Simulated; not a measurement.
# O6NiMoSr2, PBE +U: a self-consistent calculation at fixed positions

Program: an electronic-structure code (development build), plane waves with its own PAW datasets. The cell is strained, with displaced atoms. It was generated, and needn't be a real material.

## Input

Lengths are in Å, energies in eV and positions fractional. Keys for the starting density, mixing and convergence are left out.

```yaml
crystal:
  lattice:
    - [0.027504, 5.464254, 0.040562]
    - [5.564657, 0.027504, -0.020191]
    - [2.810444, 2.717023, -3.935433]
  atoms:
    - { symbol: O, position: [0.254609, 0.254407, 0.496912] }
    - { symbol: O, position: [0.753054, 0.744346, 0.530367] }
    - { symbol: Ni, position: [0.514175, 0.492218, 0.01564] }
    - { symbol: Mo, position: [0.002545, 0.989194, 0.013163] }
    - { symbol: Sr, position: [0.762063, 0.215049, 0.512449] }
    - { symbol: Sr, position: [0.2219, 0.713021, 0.519706] }
    - { symbol: O, position: [0.201627, 0.249006, 0.019388] }
    - { symbol: O, position: [0.313868, 0.785388, 0.989916] }
    - { symbol: O, position: [0.799363, 0.729564, 0.972566] }
    - { symbol: O, position: [0.74544, 0.218025, 0.990826] }
kpoints:
  mp_grid: { grid: [4, 4, 5], shift: [0.5, 0.0, 0.5] }
magnetization:
  spin_polarized: true
scf:
  occupations: { method: fermi_dirac, width: 0.0478 }
hamiltonian:
  pseudopotentials: { kind: paw }
  xc: pbe
  hubbard:
    projectors: all-electron-ortho-atomic
    sites:
      - { species: Mo, l: d, u_eff: 1.37 }
      - { species: O, l: p, u_eff: 0.0 }
    v: [{ species: [Mo, O], l: [d, p], v: 0.38, r_cut: 2.211 }]
basis:
  ecutwfc: 420
```

## Result

- Free energy: -21294.0797 eV per cell, -2129.4080 eV per atom (its zero depends on the PAW datasets)
- Energy extrapolated to zero smearing: -21294.0796 eV per cell
- Valence electrons: 88
- k-points at the start of the run: 40
- Spin: collinear
- Total spin moment of the cell: about 2.0 μB

Electrons near each atom are the smooth valence density's integral over a sphere (radii in Å: O 0.95, Ni 1.38, Mo 1.40, Sr 1.40). The spheres may overlap, only waves up to 11 Å⁻¹ are summed, and the values aren't ionic charges. The spin moments are the program's own, from other spheres that don't overlap.

| Atom | Electrons | Spin moment, μB |
|---|---|---|
| O 1 | 5.71 | 0.07 |
| O 2 | 5.70 | 0.06 |
| Ni 3 | 18.38 | 1.48 |
| Mo 4 | 13.47 | 0.04 |
| Sr 5 | 8.10 | 0.00 |
| Sr 6 | 8.11 | 0.00 |
| O 7 | 5.76 | 0.05 |
| O 8 | 5.71 | 0.07 |
| O 9 | 5.73 | 0.08 |
| O 10 | 5.74 | 0.05 |

Long-wave Fourier components of the smooth valence density, as its integral over the cell times exp(-iG·r), in electrons:

| h k l | d, Å | Re | Im |
|---|---|---|---|
| 0 1 1 | 4.563 | -6.27 | 0.61 |
| 0 1 0 | 4.532 | -4.12 | -0.13 |
| 1 0 0 | 4.523 | -2.60 | 1.70 |
| 1 0 1 | 4.461 | -8.11 | 2.40 |
| 0 0 1 | 3.945 | 22.3 | 0.76 |
| 1 1 1 | 3.918 | 21.5 | -7.76 |
| 1 -1 0 | 3.879 | 21.9 | 0.11 |
| 1 -1 -1 | 2.788 | 18.8 | -0.34 |
| 1 1 0 | 2.788 | 18.7 | 0.25 |
| 0 2 1 | 2.782 | 20.4 | 0.98 |
| 1 1 2 | 2.773 | 18.8 | -3.17 |
| 1 -1 1 | 2.745 | 18.6 | -4.86 |
| 2 0 1 | 2.732 | 20.6 | -3.18 |
| 0 1 2 | 2.385 | -5.55 | 0.83 |

This state isn't known to be the ground state.
